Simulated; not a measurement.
# Pt6Si3, r2SCAN: a self-consistent calculation at fixed positions

Program: an electronic-structure code (development build), plane waves with its own PAW datasets. The cell is a slab in vacuum. It was generated, and needn't be a real material.

## Input

Lengths are in Å, energies in eV and positions fractional. Keys for the starting density, mixing and convergence are left out.

```yaml
crystal:
  lattice:
    - [4.089505, 0.0, 0.0]
    - [1.89713, 3.530551, 0.0]
    - [0.0, 0.0, 25.3512937]
  atoms:
    - { symbol: Pt, position: [0.472856, 0.507805, 0.40126087] }
    - { symbol: Pt, position: [0.078239, 0.180916, 0.5311906] }
    - { symbol: Pt, position: [0.688228, 0.844928, 0.66471139] }
    - { symbol: Pt, position: [0.141261, 0.15929, 0.33528861] }
    - { symbol: Pt, position: [0.779722, 0.837941, 0.46708181] }
    - { symbol: Pt, position: [0.384787, 0.517573, 0.59650987] }
    - { symbol: Si, position: [0.806061, 0.834484, 0.3674877] }
    - { symbol: Si, position: [0.425158, 0.506179, 0.50207208] }
    - { symbol: Si, position: [0.040529, 0.185427, 0.63341576] }
kpoints:
  mp_grid: { grid: [5, 5, 1], shift: [0.0, 0.5, 0.0] }
magnetization:
  spin_polarized: false
scf:
  occupations: { method: gaussian, width: 0.036 }
  lower_state_search: "off"
hamiltonian:
  pseudopotentials: { kind: paw }
  xc: r2scan
efield:
  axis: 3
  dipole_correction: true
  amplitude: 0.132
basis:
  ecutwfc: 500
```

## Result

- Free energy: -77141.4698 eV per cell, -8571.2744 eV per atom (its zero depends on the PAW datasets)
- Energy extrapolated to zero smearing: -77141.4668 eV per cell
- Valence electrons: 120
- k-points at the start of the run: 13
- Spin: not polarised

Electrons near each atom are the smooth valence density's integral over a sphere (radii in Å: Pt 1.40, Si 1.40). The spheres may overlap, only waves up to 11 Å⁻¹ are summed, and the values aren't ionic charges.

| Atom | Electrons |
|---|---|
| Pt 1 | 17.11 |
| Pt 2 | 17.18 |
| Pt 3 | 16.96 |
| Pt 4 | 16.96 |
| Pt 5 | 17.14 |
| Pt 6 | 17.14 |
| Si 7 | 3.75 |
| Si 8 | 4.00 |
| Si 9 | 3.66 |

Long-wave Fourier components of the smooth valence density, as the integral over the cell of the density times exp(-iG·r), in electrons:

| h k l | d, Å | Re | Im |
|---|---|---|---|
| 0 0 1 | 25.351 | -91.6 | -0.35 |
| 0 0 2 | 12.676 | 30.1 | 0.43 |
| 0 0 3 | 8.450 | 16.9 | -0.16 |
| 0 0 4 | 6.338 | -22.7 | -0.31 |
| 0 0 5 | 5.070 | 0.63 | 0.74 |
| 0 0 6 | 4.225 | 16.8 | -0.85 |
| 0 0 7 | 3.622 | -12.8 | 0.55 |
| 1 0 0 | 3.602 | -4.55 | -1.78 |
| 1 0 1 | 3.567 | -6.70 | -5.34 |
| 1 0 -1 | 3.567 | 12.7 | 7.96 |
| 0 1 0 | 3.531 | 0.52 | 1.08 |
| 0 1 1 | 3.497 | -9.52 | -0.89 |
| 0 1 -1 | 3.497 | 14.1 | -0.76 |
| 1 1 0 | 3.474 | -2.78 | -4.28 |

This state isn't known to be the ground state.
